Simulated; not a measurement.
# Cd2Ce, PBE: a self-consistent calculation at fixed positions

Program: an electronic-structure code (development build), plane waves with its own PAW datasets. The cell is a known structure type with other elements put in, at an estimated volume. It was generated, and needn't be a real material.

## Input

Lengths are in Å, energies in eV and positions fractional. Keys for the starting density, mixing and convergence are left out.

```yaml
crystal:
  lattice:
    - [5.017396, 0.0, 0.0]
    - [-2.508698, 4.345196, 0.0]
    - [0.0, 0.0, 3.427509]
  atoms:
    - { symbol: Cd, position: [0.3333, 0.6667, 0.43] }
    - { symbol: Cd, position: [0.6667, 0.3333, 0.57] }
    - { symbol: Ce, position: [0.0, 0.0, 0.0] }
kpoints:
  mp_grid: { grid: [4, 4, 5], shift: [0.0, 0.0, 0.0] }
magnetization:
  spin_polarized: false
scf:
  occupations: { method: fermi_dirac, width: 0.0198 }
  lower_state_search: "off"
hamiltonian:
  pseudopotentials: { kind: paw }
  xc: pbe
basis:
  ecutwfc: 420
```

## Result

- Free energy: -23085.1123 eV per cell, -7695.0374 eV per atom (its zero depends on the PAW datasets)
- Energy extrapolated to zero smearing: -23085.1057 eV per cell
- Valence electrons: 52
- k-points at the start of the run: 27
- Spin: not polarised

Electrons near each atom are the smooth valence density's integral over a sphere (radii in Å: Cd 1.40, Ce 1.40). The spheres may overlap, only waves up to 11 Å⁻¹ are summed, and the values aren't ionic charges.

| Atom | Electrons |
|---|---|
| Cd 1 | 18.82 |
| Cd 2 | 18.82 |
| Ce 3 | 9.35 |

Long-wave Fourier components of the smooth valence density, as its integral over the cell times exp(-iG·r), in electrons:

| h k l | d, Å | Re | Im |
|---|---|---|---|
| 1 0 0 | 4.345 | -9.01 | 0.00 |
| 0 1 0 | 4.345 | -9.01 | 0.00 |
| 1 -1 0 | 4.345 | -9.03 | 0.00 |
| 0 0 1 | 3.428 | -20.9 | 0.00 |
| 0 1 1 | 2.691 | 24.0 | 0.00 |
| 0 1 -1 | 2.691 | 5.72 | 0.00 |
| 1 0 1 | 2.691 | 5.72 | 0.00 |
| 1 0 -1 | 2.691 | 24.0 | 0.00 |
| 1 -1 1 | 2.691 | 24.1 | 0.00 |
| 1 -1 -1 | 2.691 | 5.74 | 0.00 |
| 1 1 0 | 2.509 | 26.5 | 0.00 |
| 1 -2 0 | 2.509 | 26.5 | 0.00 |
| 2 -1 0 | 2.509 | 26.5 | 0.00 |
| 2 0 0 | 2.173 | -7.94 | 0.00 |

This state isn't known to be the ground state.
